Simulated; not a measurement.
# Bi6S6O4, r2SCAN: a self-consistent calculation at fixed positions

Program: an electronic-structure code (development build), plane waves with its own PAW datasets. The cell is a slab in vacuum. It was generated, and needn't be a real material.

## Input

Lengths are in Å, energies in eV and positions fractional. Keys for the starting density, mixing and convergence are left out.

```yaml
crystal:
  lattice:
    - [3.920029, 0.0, 0.0]
    - [2.355243, -20.863585, 0.0]
    - [0.0, 0.0, 20.54209746]
  atoms:
    - { symbol: Bi, position: [0.036956, 0.904313, 0.48465973] }
    - { symbol: Bi, position: [0.972171, 0.122025, 0.47200969] }
    - { symbol: Bi, position: [0.228438, 0.596361, 0.51936788] }
    - { symbol: Bi, position: [0.806682, 0.422956, 0.44207514] }
    - { symbol: Bi, position: [0.412837, 0.232128, 0.5500558] }
    - { symbol: Bi, position: [0.571947, 0.771299, 0.41378443] }
    - { symbol: S, position: [0.148713, 0.723776, 0.50481055] }
    - { symbol: S, position: [0.797679, 0.300367, 0.4617367] }
    - { symbol: S, position: [0.29391, 0.417774, 0.53213284] }
    - { symbol: S, position: [0.655307, 0.575541, 0.42657761] }
    - { symbol: S, position: [0.48674, 0.062577, 0.55880189] }
    - { symbol: S, position: [0.497585, 0.982963, 0.58621558] }
    - { symbol: O, position: [0.534062, 0.838981, 0.49037957] }
    - { symbol: O, position: [0.135189, 0.820553, 0.42094716] }
    - { symbol: O, position: [0.399784, 0.166673, 0.46149611] }
    - { symbol: O, position: [0.944767, 0.187724, 0.55616408] }
kpoints:
  mp_grid: { grid: [5, 1, 1], shift: [0.0, 0.5, 0.0] }
magnetization:
  spin_polarized: false
scf:
  occupations: { method: fermi_dirac }
  lower_state_search: "off"
hamiltonian:
  pseudopotentials: { kind: paw }
  xc: r2scan
efield:
  axis: 3
  dipole_correction: true
basis:
  ecutwfc: 500
```

## Result

- Free energy: -82168.1858 eV per cell, -5135.5116 eV per atom (its zero depends on the PAW datasets)
- Energy extrapolated to zero smearing: -82168.1363 eV per cell
- Valence electrons: 150
- k-points at the start of the run: 3
- Spin: not polarised

Electrons near each atom are the smooth valence density's integral over a sphere (radii in Å: Bi 1.40, S 1.32, O 0.95). The spheres may overlap, only waves up to 11 Å⁻¹ are summed, and the values aren't ionic charges.

| Atom | Electrons |
|---|---|
| Bi 1 | 12.60 |
| Bi 2 | 12.83 |
| Bi 3 | 12.64 |
| Bi 4 | 12.66 |
| Bi 5 | 12.69 |
| Bi 6 | 12.99 |
| S 7 | 5.18 |
| S 8 | 5.22 |
| S 9 | 5.14 |
| S 10 | 5.16 |
| S 11 | 5.84 |
| S 12 | 5.75 |
| O 13 | 5.62 |
| O 14 | 5.82 |
| O 15 | 5.72 |
| O 16 | 5.72 |

Long-wave Fourier components of the smooth valence density, as its integral over the cell times exp(-iG·r), in electrons:

| h k l | d, Å | Re | Im |
|---|---|---|---|
| 0 1 0 | 20.864 | 10.3 | -2.30 |
| 0 0 1 | 20.542 | -140 | -10.5 |
| 0 1 1 | 14.638 | 2.09 | 8.30 |
| 0 1 -1 | 14.638 | -21.2 | -1.76 |
| 0 2 0 | 10.432 | -16.6 | -2.24 |
| 0 0 2 | 10.271 | 113 | 17.9 |
| 0 2 1 | 9.301 | 23.5 | 8.33 |
| 0 2 -1 | 9.301 | 6.48 | -2.68 |
| 0 1 2 | 9.215 | -11.8 | -13.3 |
| 0 1 -2 | 9.215 | 27.0 | 2.42 |
| 0 2 2 | 7.319 | -25.9 | -12.6 |
| 0 2 -2 | 7.319 | 4.38 | 4.04 |
| 0 3 0 | 6.955 | -28.9 | -0.37 |
| 0 0 3 | 6.847 | -77.8 | -20.4 |

This state isn't known to be the ground state.
